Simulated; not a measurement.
# Ta2Te4, PBE: a self-consistent calculation at fixed positions

Program: an electronic-structure code (development build), plane waves with its own PAW datasets. The cell is a known structure type with other elements put in, at an estimated volume. It was generated, and needn't be a real material.

## Input

Lengths are in Å, energies in eV and positions fractional. Keys for the starting density, mixing and convergence are left out.

```yaml
crystal:
  lattice:
    - [3.711226, 0.0, 0.0]
    - [-1.855613, 3.214016, 0.0]
    - [0.0, 0.0, 13.520851]
  atoms:
    - { symbol: Ta, position: [0.0, 0.0, 0.25] }
    - { symbol: Ta, position: [0.0, 0.0, 0.75] }
    - { symbol: Te, position: [0.3333, 0.6667, 0.384] }
    - { symbol: Te, position: [0.6666, 0.3333, 0.884] }
    - { symbol: Te, position: [0.3333, 0.6667, 0.116] }
    - { symbol: Te, position: [0.6667, 0.3334, 0.616] }
kpoints:
  mp_grid: { grid: [6, 6, 2], shift: [0.0, 0.0, 0.5] }
magnetization:
  spin_polarized: false
scf:
  occupations: { method: cold, width: 0.0146 }
  lower_state_search: "off"
hamiltonian:
  pseudopotentials: { kind: paw }
  xc: pbe
basis:
  ecutwfc: 420
```

## Result

- Free energy: -47786.2751 eV per cell, -7964.3792 eV per atom (its zero depends on the PAW datasets)
- Energy extrapolated to zero smearing: -47786.2746 eV per cell
- Valence electrons: 90
- k-points at the start of the run: 21
- Spin: not polarised

Electrons near each atom are the smooth valence density's integral over a sphere (radii in Å: Ta 1.40, Te 1.40). The spheres may overlap, only waves up to 11 Å⁻¹ are summed, and the values aren't ionic charges.

| Atom | Electrons |
|---|---|
| Ta 1 | 11.11 |
| Ta 2 | 11.11 |
| Te 3 | 14.21 |
| Te 4 | 14.21 |
| Te 5 | 14.21 |
| Te 6 | 14.21 |

Long-wave Fourier components of the smooth valence density, as the integral over the cell of the density times exp(-iG·r), in electrons:

| h k l | d, Å | Re | Im |
|---|---|---|---|
| 0 0 2 | 6.760 | -15.9 | 0.00 |
| 0 0 4 | 3.380 | -25.6 | 0.00 |
| 0 1 0 | 3.214 | -5.78 | 0.00 |
| 1 0 0 | 3.214 | -5.78 | 0.00 |
| 1 -1 0 | 3.214 | -5.79 | -0.01 |
| 0 1 1 | 3.127 | 22.5 | -0.01 |
| 0 1 -1 | 3.127 | -22.5 | 0.00 |
| 1 0 1 | 3.127 | -22.5 | -0.01 |
| 1 0 -1 | 3.127 | 22.5 | 0.00 |
| 1 -1 1 | 3.127 | 22.5 | 0.01 |
| 1 -1 -1 | 3.127 | -22.5 | -0.01 |
| 0 1 2 | 2.903 | -14.5 | 0.01 |
| 0 1 -2 | 2.903 | -14.5 | 0.00 |
| 1 0 2 | 2.903 | -14.5 | -0.01 |

This state isn't known to be the ground state.
